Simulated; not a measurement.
# BiNi, a composed functional: a self-consistent calculation at fixed positions

Program: an electronic-structure code (development build), plane waves with its own PAW datasets. The cell is a known structure type with other elements put in, then strained and with its atoms displaced. It was generated, and needn't be a real material.

## Input

Lengths are in Å, energies in eV and positions fractional. Keys for the starting density, mixing and convergence are left out.

```yaml
crystal:
  lattice:
    - [3.380948, 0.002109, 0.019248]
    - [0.002109, 3.379407, 0.02043]
    - [0.019248, 0.02043, 3.407323]
  atoms:
    - { symbol: Bi, position: [0.519517, 0.522703, 0.520814] }
    - { symbol: Ni, position: [0.034952, 0.124237, 0.021374] }
kpoints:
  mp_grid: { grid: [5, 5, 5], shift: [0.0, 0.0, 0.0] }
magnetization:
  spin_polarized: false
scf:
  occupations: { method: fermi_dirac }
  lower_state_search: "off"
hamiltonian:
  pseudopotentials: { kind: paw }
  xc: { exchange: { slater: 0.52, pbe: 0.48 }, correlation: lda }
basis:
  ecutwfc: 420
```

## Result

- Free energy: -18101.2351 eV per cell, -9050.6176 eV per atom (its zero depends on the PAW datasets)
- Energy extrapolated to zero smearing: -18101.2137 eV per cell
- Valence electrons: 33
- k-points at the start of the run: 63
- Spin: not polarised

Electrons near each atom are the smooth valence density's integral over a sphere (radii in Å: Bi 1.40, Ni 1.38). The spheres may overlap, only waves up to 11 Å⁻¹ are summed, and the values aren't ionic charges.

| Atom | Electrons |
|---|---|
| Bi 1 | 12.92 |
| Ni 2 | 17.46 |

Long-wave Fourier components of the smooth valence density, as its integral over the cell times exp(-iG·r), in electrons:

| h k l | d, Å | Re | Im |
|---|---|---|---|
| 0 0 1 | 3.407 | 5.44 | -0.77 |
| 1 0 0 | 3.381 | 5.23 | -2.06 |
| 0 1 0 | 3.379 | 1.40 | -8.89 |
| 0 1 1 | 2.414 | 13.1 | -11.2 |
| 1 0 1 | 2.413 | 17.1 | -5.69 |
| 1 1 0 | 2.391 | 12.1 | -11.7 |
| 1 -1 0 | 2.389 | 16.0 | 6.54 |
| 1 0 -1 | 2.386 | 17.8 | -0.98 |
| 0 1 -1 | 2.385 | 15.4 | -7.33 |
| 1 1 1 | 1.973 | 0.44 | -7.76 |
| 1 -1 -1 | 1.956 | 3.77 | 5.97 |
| 1 -1 1 | 1.955 | 5.21 | 4.73 |
| 1 1 -1 | 1.942 | 2.53 | -7.25 |
| 0 0 2 | 1.704 | 11.8 | -3.21 |

This state isn't known to be the ground state.
